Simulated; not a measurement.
# LiPb5Ce10, a composed functional: a self-consistent calculation at fixed positions

Program: an electronic-structure code (development build), plane waves with its own PAW datasets. The system is an isolated atom, molecule or cluster in a periodic box.

## Input

Lengths are in Å, energies in eV and positions fractional. Keys for the starting density, mixing and convergence are left out.

```yaml
crystal:
  lattice:
    - [14.845725, 0.0, 0.0]
    - [0.0, 19.688805, 0.0]
    - [0.0, 0.0, 14.734796]
  atoms:
    - { symbol: Li, position: [0.536100097, 0.494634532, 0.424962447] }
    - { symbol: Pb, position: [0.559654707, 0.561978028, 0.255493676] }
    - { symbol: Ce, position: [0.424812599, 0.411582419, 0.263719767] }
    - { symbol: Ce, position: [0.343009325, 0.570576164, 0.34966852] }
    - { symbol: Ce, position: [0.746415401, 0.482303479, 0.337794634] }
    - { symbol: Ce, position: [0.659382909, 0.642653248, 0.419932488] }
    - { symbol: Pb, position: [0.685227794, 0.503072561, 0.560531467] }
    - { symbol: Ce, position: [0.554836982, 0.359779546, 0.57109141] }
    - { symbol: Ce, position: [0.475872763, 0.515359834, 0.656953258] }
    - { symbol: Ce, position: [0.64606591, 0.1912075, 0.486215261] }
    - { symbol: Pb, position: [0.630639725, 0.323567251, 0.335466171] }
    - { symbol: Pb, position: [0.366665327, 0.427427754, 0.484388034] }
    - { symbol: Ce, position: [0.569259287, 0.8087925, 0.512051604] }
    - { symbol: Pb, position: [0.447330467, 0.668856156, 0.528384851] }
    - { symbol: Ce, position: [0.253584599, 0.737881031, 0.433920357] }
    - { symbol: Ce, position: [0.396427838, 0.681505818, 0.744506324] }
kpoints:
  mp_grid: { grid: [1, 1, 1], shift: [0.0, 0.0, 0.0] }
magnetization:
  spin_polarized: false
scf:
  occupations: { method: fermi_dirac }
  lower_state_search: "off"
hamiltonian:
  pseudopotentials: { kind: paw }
  xc: { exchange: { b88: 0.42, slater: 0.58 }, correlation: pbe }
basis:
  ecutwfc: 420
```

## Result

- Free energy: -123078.0241 eV per cell, -7692.3765 eV per atom (its zero depends on the PAW datasets)
- Energy extrapolated to zero smearing: -123075.7522 eV per cell
- Valence electrons: 193
- k-points at the start of the run: 1
- Spin: not polarised

Electrons near each atom are the smooth valence density's integral over a sphere (radii in Å: Li 1.40, Pb 1.40, Ce 1.40). The spheres may overlap, only waves up to 11 Å⁻¹ are summed, and the values aren't ionic charges.

| Atom | Electrons |
|---|---|
| Li 1 | 2.69 |
| Pb 2 | 12.06 |
| Ce 3 | 9.27 |
| Ce 4 | 9.26 |
| Ce 5 | 9.27 |
| Ce 6 | 9.27 |
| Pb 7 | 12.04 |
| Ce 8 | 9.27 |
| Ce 9 | 9.27 |
| Ce 10 | 9.25 |
| Pb 11 | 11.97 |
| Pb 12 | 12.05 |
| Ce 13 | 9.26 |
| Pb 14 | 12.07 |
| Ce 15 | 9.25 |
| Ce 16 | 9.27 |

Long-wave Fourier components of the smooth valence density, as its integral over the cell times exp(-iG·r), in electrons:

| h k l | d, Å | Re | Im |
|---|---|---|---|
| 0 1 0 | 19.689 | -111 | 20.0 |
| 1 0 0 | 14.846 | -124 | 17.7 |
| 0 0 1 | 14.735 | -124 | -35.2 |
| 1 1 0 | 11.854 | 96.9 | -17.8 |
| 1 -1 0 | 11.854 | 46.1 | 2.86 |
| 0 1 1 | 11.797 | 50.1 | 15.2 |
| 0 1 -1 | 11.797 | 72.9 | -39.8 |
| 1 0 1 | 10.458 | 88.2 | -2.01 |
| 1 0 -1 | 10.458 | 63.0 | -30.0 |
| 0 2 0 | 9.844 | 13.4 | -8.17 |
| 1 1 1 | 9.236 | -48.0 | -4.98 |
| 1 1 -1 | 9.236 | -57.3 | 23.7 |
| 1 -1 1 | 9.236 | -39.1 | -12.8 |
| 1 -1 -1 | 9.236 | -1.95 | 11.8 |

This state isn't known to be the ground state.
